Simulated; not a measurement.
# PrPt5, a composed functional: a self-consistent calculation at fixed positions

Program: an electronic-structure code (development build), plane waves with its own PAW datasets. The cell matches entry 1537893 of the Crystallography Open Database, at 0.991 times its volume per atom.

## Input

Lengths are in Å, energies in eV and positions fractional. Keys for the starting density, mixing and convergence are left out.

```yaml
crystal:
  lattice:
    - [5.33133196, 0.0, 0.0]
    - [-2.66566598, 4.61706507, 0.0]
    - [0.0, 0.0, 4.37133333]
  atoms:
    - { symbol: Pr, position: [0.0, 0.0, 0.0], spin: 2.0 }
    - { symbol: Pt, position: [0.5, 0.0, 0.5] }
    - { symbol: Pt, position: [0.5, 0.5, 0.5] }
    - { symbol: Pt, position: [0.0, 0.5, 0.5] }
    - { symbol: Pt, position: [0.3333, 0.6667, 0.0] }
    - { symbol: Pt, position: [0.6666, 0.3333, 0.0] }
kpoints:
  mp_grid: { grid: [4, 4, 4], shift: [0, 0, 0] }
magnetization:
  spin_polarized: true
scf:
  occupations: { method: fermi_dirac, width: 0.035 }
hamiltonian:
  pseudopotentials: { kind: paw }
  xc: { exchange: pbe, correlation: pbe, exx: { coeff: 0.329 } }
basis:
  ecutwfc: 420
```

## Result

- Free energy: -69552.8419 eV per cell, -11592.1403 eV per atom (its zero depends on the PAW datasets)
- Energy extrapolated to zero smearing: -69552.8419 eV per cell
- Valence electrons: 103
- k-points at the start of the run: 21
- Spin: collinear
- Total spin moment of the cell: about 2.1 μB

Electrons near each atom are the smooth valence density's integral over a sphere (radii in Å: Pr 1.40, Pt 1.40). The spheres may overlap, only waves up to 11 Å⁻¹ are summed, and the values aren't ionic charges. The spin moments are the program's own, from other spheres that don't overlap.

| Atom | Electrons | Spin moment, μB |
|---|---|---|
| Pr 1 | 10.26 | 2.01 |
| Pt 2 | 17.24 | 0.02 |
| Pt 3 | 17.24 | 0.02 |
| Pt 4 | 17.24 | 0.02 |
| Pt 5 | 17.23 | -0.01 |
| Pt 6 | 17.23 | -0.01 |

Long-wave Fourier components of the smooth valence density, as its integral over the cell times exp(-iG·r), in electrons:

| h k l | d, Å | Re | Im |
|---|---|---|---|
| 1 0 0 | 4.617 | -20.2 | 0.00 |
| 1 -1 0 | 4.617 | -20.2 | 0.00 |
| 0 1 0 | 4.617 | -20.2 | 0.00 |
| 0 0 1 | 4.371 | -5.64 | 0.00 |
| 1 0 1 | 3.174 | 5.93 | 0.00 |
| 1 0 -1 | 3.174 | 5.93 | 0.00 |
| 1 -1 1 | 3.174 | 5.93 | 0.00 |
| 1 -1 -1 | 3.174 | 5.93 | 0.00 |
| 0 1 1 | 3.174 | 5.94 | 0.00 |
| 0 1 -1 | 3.174 | 5.94 | 0.00 |
| 2 -1 0 | 2.666 | 14.0 | 0.01 |
| 1 1 0 | 2.666 | 14.0 | 0.01 |
| 1 -2 0 | 2.666 | 14.0 | 0.01 |
| 2 0 0 | 2.308 | 19.4 | -0.01 |

This state isn't known to be the ground state. An open f shell has many self-consistent states, and a run often ends in a higher one.
